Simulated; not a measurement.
# Lu2Co2O8, revPBE: a self-consistent calculation at fixed positions

Program: an electronic-structure code (development build), plane waves with its own PAW datasets. The cell is a known structure type with other elements put in, at an estimated volume. It was generated, and needn't be a real material.

## Input

Lengths are in Å, energies in eV and positions fractional. Keys for the starting density, mixing and convergence are left out.

```yaml
crystal:
  lattice:
    - [-3.45833715, 3.45833715, 3.08761468]
    - [3.45833715, -3.45833715, 3.08761468]
    - [3.45833715, 3.45833715, -3.08761468]
  atoms:
    - { symbol: Lu, position: [0.875, 0.125, 0.75] }
    - { symbol: Lu, position: [0.125, 0.875, 0.25] }
    - { symbol: Co, position: [0.625, 0.375, 0.25] }
    - { symbol: Co, position: [0.375, 0.625, 0.75] }
    - { symbol: O, position: [0.6452, 0.2083, 0.4369] }
    - { symbol: O, position: [0.2083, 0.2714, 0.5631] }
    - { symbol: O, position: [0.2714, 0.2083, 0.0631] }
    - { symbol: O, position: [0.2083, 0.6452, 0.9369] }
    - { symbol: O, position: [0.3548, 0.7917, 0.5631] }
    - { symbol: O, position: [0.7917, 0.3548, 0.0631] }
    - { symbol: O, position: [0.7286, 0.7917, 0.9369] }
    - { symbol: O, position: [0.7917, 0.7286, 0.4369] }
kpoints:
  mp_grid: { grid: [4, 4, 4], shift: [0.5, 0.5, 0.5] }
magnetization:
  spin_polarized: false
scf:
  occupations: { method: cold, width: 0.1116 }
  lower_state_search: "off"
hamiltonian:
  pseudopotentials: { kind: paw }
  xc: revpbe
basis:
  ecutwfc: 420
```

## Result

- Free energy: -44291.9106 eV per cell, -3690.9925 eV per atom (its zero depends on the PAW datasets)
- Energy extrapolated to zero smearing: -44291.9142 eV per cell
- Valence electrons: 132
- k-points at the start of the run: 11
- Spin: not polarised

Electrons near each atom are the smooth valence density's integral over a sphere (radii in Å: Lu 1.40, Co 1.39, O 0.95). The spheres may overlap, only waves up to 11 Å⁻¹ are summed, and the values aren't ionic charges.

| Atom | Electrons |
|---|---|
| Lu 1 | 22.96 |
| Lu 2 | 22.96 |
| Co 3 | 19.68 |
| Co 4 | 19.68 |
| O 5 | 5.75 |
| O 6 | 5.75 |
| O 7 | 5.75 |
| O 8 | 5.75 |
| O 9 | 5.75 |
| O 10 | 5.75 |
| O 11 | 5.75 |
| O 12 | 5.75 |

Long-wave Fourier components of the smooth valence density, as its integral over the cell times exp(-iG·r), in electrons:

| h k l | d, Å | Re | Im |
|---|---|---|---|
| 0 1 0 | 4.606 | 6.31 | 0.00 |
| 0 1 -1 | 4.606 | -6.31 | 0.00 |
| 1 0 0 | 4.606 | 6.31 | 0.00 |
| 1 0 -1 | 4.606 | 6.31 | 0.00 |
| 1 -1 1 | 3.458 | -68.8 | 0.00 |
| 1 -1 -1 | 3.458 | 68.8 | 0.00 |
| 0 1 1 | 2.766 | -2.87 | 0.00 |
| 0 1 -2 | 2.766 | 2.87 | 0.00 |
| 1 0 1 | 2.766 | 2.87 | 0.00 |
| 1 0 -2 | 2.766 | 2.87 | 0.00 |
| 1 -2 0 | 2.766 | 2.87 | 0.00 |
| 1 -2 1 | 2.766 | 2.87 | 0.00 |
| 2 -1 0 | 2.766 | 2.87 | 0.00 |
| 2 -1 -1 | 2.766 | -2.87 | 0.00 |

This state isn't known to be the ground state.
